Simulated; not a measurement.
# MnV2O6, r2SCAN +U: a self-consistent calculation at fixed positions

Program: an electronic-structure code (development build), plane waves with its own PAW datasets. The cell matches entry 2002874 of the Crystallography Open Database, at 1.010 times its volume per atom.

## Input

Lengths are in Å, energies in eV and positions fractional. Keys for the starting density, mixing and convergence are left out.

```yaml
crystal:
  lattice:
    - [4.65929414, 1.77313002, 0.0]
    - [4.65929414, -1.77313002, 0.0]
    - [2.61164246, 0.0, -6.26173218]
  atoms:
    - { symbol: Mn, position: [0.0, 0.0, 0.0] }
    - { symbol: V, position: [0.8094, 0.8094, 0.6476] }
    - { symbol: V, position: [0.1906, 0.1906, 0.3524] }
    - { symbol: O, position: [0.657, 0.657, 0.8841] }
    - { symbol: O, position: [0.343, 0.343, 0.1159] }
    - { symbol: O, position: [0.9656, 0.9656, 0.7116] }
    - { symbol: O, position: [0.0344, 0.0344, 0.2884] }
    - { symbol: O, position: [0.6939, 0.6939, 0.436] }
    - { symbol: O, position: [0.3061, 0.3061, 0.564] }
kpoints:
  mp_grid: { grid: [6, 6, 3], shift: [0.5, 0.5, 0.0] }
magnetization:
  spin_polarized: true
scf:
  occupations: { method: gaussian, width: 0.0164 }
hamiltonian:
  pseudopotentials: { kind: paw }
  xc: r2scan
  hubbard:
    projectors: all-electron-ortho-atomic
    sites: [{ species: Mn, l: d, u_eff: 2.87 }]
basis:
  ecutwfc: 500
```

## Result

- Free energy: -13155.6089 eV per cell, -1461.7343 eV per atom (its zero depends on the PAW datasets)
- Energy extrapolated to zero smearing: -13155.6089 eV per cell
- Valence electrons: 77
- k-points at the start of the run: 33
- Spin: collinear
- Total spin moment of the cell: about 5.0 μB

Electrons near each atom are the smooth valence density's integral over a sphere (radii in Å: Mn 1.40, V 1.40, O 0.95). The spheres may overlap, only waves up to 11 Å⁻¹ are summed, and the values aren't ionic charges. The spin moments are the program's own, from other spheres that don't overlap.

| Atom | Electrons | Spin moment, μB |
|---|---|---|
| Mn 1 | 13.95 | 4.18 |
| V 2 | 14.28 | 0.10 |
| V 3 | 14.28 | 0.10 |
| O 4 | 5.74 | -0.01 |
| O 5 | 5.74 | -0.01 |
| O 6 | 5.75 | -0.02 |
| O 7 | 5.75 | -0.02 |
| O 8 | 5.80 | 0.00 |
| O 9 | 5.80 | 0.00 |

Eigenvalues of the Hubbard occupation matrices (spin up; spin down):

- Mn 1 3d: 0.96 0.97 0.99 0.99 0.99; 0.02 0.02 0.03 0.07 0.09

Long-wave Fourier components of the smooth valence density, as its integral over the cell times exp(-iG·r), in electrons:

| h k l | d, Å | Re | Im |
|---|---|---|---|
| 0 0 1 | 6.262 | -4.84 | 0.00 |
| 1 1 1 | 4.428 | 11.6 | 0.00 |
| 1 1 0 | 4.300 | -5.06 | 0.00 |
| 0 1 0 | 3.279 | 17.7 | 0.00 |
| 1 0 0 | 3.279 | 17.7 | 0.00 |
| 1 1 2 | 3.180 | 26.9 | 0.00 |
| 0 0 2 | 3.131 | 5.00 | 0.00 |
| 0 1 1 | 3.097 | -12.1 | 0.00 |
| 1 0 1 | 3.097 | -12.1 | 0.00 |
| 1 1 -1 | 3.041 | 28.6 | 0.00 |
| 0 1 -1 | 2.744 | 18.5 | 0.00 |
| 1 0 -1 | 2.744 | 18.5 | 0.00 |
| 0 1 2 | 2.451 | 0.24 | 0.00 |
| 1 0 2 | 2.451 | 0.24 | 0.00 |

This state isn't known to be the ground state.
